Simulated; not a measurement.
# Hg2S8In4, a composed functional: a self-consistent calculation at fixed positions

Program: an electronic-structure code (development build), plane waves with its own PAW datasets. The cell is a crystal's, with a point defect. It was generated, and needn't be a real material.

## Input

Lengths are in Å, energies in eV and positions fractional. Keys for the starting density, mixing and convergence are left out.

```yaml
crystal:
  lattice:
    - [0.065786, 5.551234, 5.521822]
    - [5.580831, 0.12283, 5.464778]
    - [5.565855, 5.479213, 0.137806]
  atoms:
    - { symbol: Hg, position: [0.97278, 0.007042, 0.008601] }
    - { symbol: Hg, position: [0.284687, 0.249686, 0.234984] }
    - { symbol: S, position: [0.618108, 0.65693, 0.625789] }
    - { symbol: In, position: [0.196583, 0.577065, 0.618139] }
    - { symbol: In, position: [0.590897, 0.648611, 0.15207] }
    - { symbol: In, position: [0.604986, 0.06632, 0.681896] }
    - { symbol: S, position: [0.354697, 0.402031, 0.412921] }
    - { symbol: S, position: [0.387262, 0.855056, 0.846726] }
    - { symbol: S, position: [0.307319, 0.354441, 0.890392] }
    - { symbol: In, position: [0.88918, 0.411118, 0.83847] }
    - { symbol: S, position: [0.80637, 0.399911, 0.470805] }
    - { symbol: S, position: [0.827489, 0.841188, 0.901319] }
    - { symbol: S, position: [0.372166, 0.84319, 0.420238] }
    - { symbol: S, position: [0.83855, 0.833428, 0.455284] }
kpoints:
  mp_grid: { grid: [3, 3, 3], shift: [0.0, 0.5, 0.0] }
magnetization:
  spin_polarized: false
scf:
  occupations: { method: gaussian, width: 0.0306 }
  lower_state_search: "off"
hamiltonian:
  pseudopotentials: { kind: paw }
  xc: { exchange: r2scan, correlation: pbesol }
basis:
  ecutwfc: 500
```

## Result

- Free energy: -57434.7910 eV per cell, -4102.4851 eV per atom (its zero depends on the PAW datasets)
- Energy extrapolated to zero smearing: -57434.7909 eV per cell
- Valence electrons: 140
- k-points at the start of the run: 14
- Spin: not polarised

Electrons near each atom are the smooth valence density's integral over a sphere (radii in Å: Hg 1.40, S 1.32, In 1.40). The spheres may overlap, only waves up to 11 Å⁻¹ are summed, and the values aren't ionic charges.

| Atom | Electrons |
|---|---|
| Hg 1 | 18.62 |
| Hg 2 | 18.57 |
| S 3 | 5.40 |
| In 4 | 12.04 |
| In 5 | 11.44 |
| In 6 | 11.45 |
| S 7 | 5.59 |
| S 8 | 5.45 |
| S 9 | 5.66 |
| In 10 | 11.55 |
| S 11 | 5.24 |
| S 12 | 5.48 |
| S 13 | 5.45 |
| S 14 | 5.37 |

Long-wave Fourier components of the smooth valence density, as the integral over the cell of the density times exp(-iG·r), in electrons:

| h k l | d, Å | Re | Im |
|---|---|---|---|
| 1 1 1 | 6.445 | 2.20 | -8.32 |
| 1 0 0 | 6.344 | -1.18 | -3.62 |
| 0 1 0 | 6.253 | -0.87 | -3.92 |
| 0 0 1 | 6.230 | 7.97 | 5.88 |
| 0 1 1 | 5.540 | 8.15 | -4.83 |
| 1 0 1 | 5.451 | 1.10 | 15.8 |
| 1 1 0 | 5.421 | -10.7 | 3.40 |
| 2 1 1 | 3.914 | 39.5 | 6.51 |
| 1 2 1 | 3.903 | 30.7 | -0.56 |
| 1 1 2 | 3.903 | 40.1 | 0.49 |
| 1 -1 0 | 3.868 | 20.4 | 12.9 |
| 1 0 -1 | 3.847 | 31.1 | -1.21 |
| 0 1 -1 | 3.777 | 22.1 | -3.82 |
| 1 2 2 | 3.362 | 11.1 | -25.6 |

This state isn't known to be the ground state.
